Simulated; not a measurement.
# RuS, r2SCAN: a self-consistent calculation at fixed positions

Program: an electronic-structure code (development build), plane waves with its own PAW datasets. The cell is a known structure type with other elements put in, at an estimated volume. It was generated, and needn't be a real material.

## Input

Lengths are in Å, energies in eV and positions fractional. Keys for the starting density, mixing and convergence are left out.

```yaml
crystal:
  lattice:
    - [3.71726784, 0.0, 0.0]
    - [1.31213655, 3.47798123, 0.0]
    - [1.31213655, 0.90738499, 3.35753518]
  atoms:
    - { symbol: Ru, position: [0.0, 0.0, 0.0] }
    - { symbol: S, position: [0.5, 0.5, 0.5] }
kpoints:
  mp_grid: { grid: [5, 5, 5], shift: [0.5, 0.5, 0.5] }
magnetization:
  spin_polarized: false
scf:
  occupations: { method: fermi_dirac }
  lower_state_search: "off"
hamiltonian:
  pseudopotentials: { kind: paw }
  xc: r2scan
basis:
  ecutwfc: 500
```

## Result

- Free energy: -6794.2929 eV per cell, -3397.1464 eV per atom (its zero depends on the PAW datasets)
- Energy extrapolated to zero smearing: -6794.2308 eV per cell
- Valence electrons: 22
- k-points at the start of the run: 19
- Spin: not polarised

Electrons near each atom are the smooth valence density's integral over a sphere (radii in Å: Ru 1.40, S 1.32). The spheres may overlap, only waves up to 11 Å⁻¹ are summed, and the values aren't ionic charges.

| Atom | Electrons |
|---|---|
| Ru 1 | 14.50 |
| S 2 | 5.11 |

Long-wave Fourier components of the smooth valence density, as its integral over the cell times exp(-iG·r), in electrons:

| h k l | d, Å | Re | Im |
|---|---|---|---|
| 1 0 0 | 3.357 | 7.47 | 0.00 |
| 0 0 1 | 3.357 | 7.47 | 0.00 |
| 0 1 0 | 3.357 | 7.47 | 0.00 |
| 1 1 1 | 2.803 | 6.80 | 0.00 |
| 1 1 0 | 2.761 | 11.0 | 0.00 |
| 0 1 1 | 2.761 | 11.0 | 0.00 |
| 1 0 1 | 2.761 | 11.0 | 0.00 |
| 1 -1 0 | 2.114 | 7.37 | 0.00 |
| 1 0 -1 | 2.114 | 7.37 | 0.00 |
| 0 1 -1 | 2.114 | 7.37 | 0.00 |
| 1 1 2 | 1.823 | 5.42 | 0.00 |
| 1 2 1 | 1.823 | 5.42 | 0.00 |
| 2 1 1 | 1.823 | 5.42 | 0.00 |
| 1 -1 1 | 1.789 | 4.40 | 0.00 |

This state isn't known to be the ground state.
